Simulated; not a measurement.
# PdHg2I6, PBE: a self-consistent calculation at fixed positions

Program: an electronic-structure code (development build), plane waves with its own PAW datasets. The cell is a known structure type with other elements put in, then strained and with its atoms displaced. It was generated, and needn't be a real material.

## Input

Lengths are in Å, energies in eV and positions fractional. Keys for the starting density, mixing and convergence are left out.

```yaml
crystal:
  lattice:
    - [-0.001131, 5.329399, 5.328135]
    - [5.332052, -0.005374, 5.332377]
    - [5.327265, 5.328855, -0.000588]
  atoms:
    - { symbol: Pd, position: [0.036808, 0.991426, 0.008094] }
    - { symbol: Hg, position: [0.224927, 0.257017, 0.244967] }
    - { symbol: Hg, position: [0.754219, 0.763275, 0.729649] }
    - { symbol: I, position: [0.748416, 0.190061, 0.263715] }
    - { symbol: I, position: [0.235881, 0.76759, 0.259814] }
    - { symbol: I, position: [0.263404, 0.720775, 0.760849] }
    - { symbol: I, position: [0.730787, 0.243745, 0.776241] }
    - { symbol: I, position: [0.187084, 0.320605, 0.749864] }
    - { symbol: I, position: [0.752812, 0.768116, 0.243322] }
kpoints:
  mp_grid: { grid: [3, 3, 3], shift: [0.0, 0.0, 0.0] }
magnetization:
  spin_polarized: false
scf:
  occupations: { method: fermi_dirac }
  lower_state_search: "off"
hamiltonian:
  pseudopotentials: { kind: paw }
  xc: pbe
basis:
  ecutwfc: 420
```

## Result

- Free energy: -79675.6996 eV per cell, -8852.8555 eV per atom (its zero depends on the PAW datasets)
- Energy extrapolated to zero smearing: -79675.5458 eV per cell
- Valence electrons: 160
- k-points at the start of the run: 14
- Spin: not polarised

Electrons near each atom are the smooth valence density's integral over a sphere (radii in Å: Pd 1.40, Hg 1.40, I 1.40). The spheres may overlap, only waves up to 11 Å⁻¹ are summed, and the values aren't ionic charges.

| Atom | Electrons |
|---|---|
| Pd 1 | 17.53 |
| Hg 2 | 18.41 |
| Hg 3 | 18.40 |
| I 4 | 15.08 |
| I 5 | 15.13 |
| I 6 | 15.01 |
| I 7 | 14.99 |
| I 8 | 15.03 |
| I 9 | 15.00 |

Long-wave Fourier components of the smooth valence density, as its integral over the cell times exp(-iG·r), in electrons:

| h k l | d, Å | Re | Im |
|---|---|---|---|
| 0 1 0 | 6.161 | 17.0 | 2.83 |
| 1 0 0 | 6.155 | 22.9 | -2.34 |
| 0 0 1 | 6.154 | 16.2 | -1.07 |
| 1 1 1 | 6.153 | 16.7 | -3.03 |
| 1 0 1 | 5.332 | 7.93 | -6.43 |
| 1 1 0 | 5.330 | 8.32 | 8.35 |
| 0 1 1 | 5.330 | 8.49 | -17.4 |
| 1 -1 0 | 3.772 | 15.3 | 14.1 |
| 0 1 -1 | 3.771 | 18.2 | 10.7 |
| 1 2 1 | 3.770 | 22.7 | -5.67 |
| 2 1 1 | 3.768 | 16.9 | -2.98 |
| 1 0 -1 | 3.768 | 18.6 | -2.49 |
| 1 1 2 | 3.768 | 18.3 | 1.50 |
| 1 -1 1 | 3.217 | 4.46 | -7.86 |

This state isn't known to be the ground state.
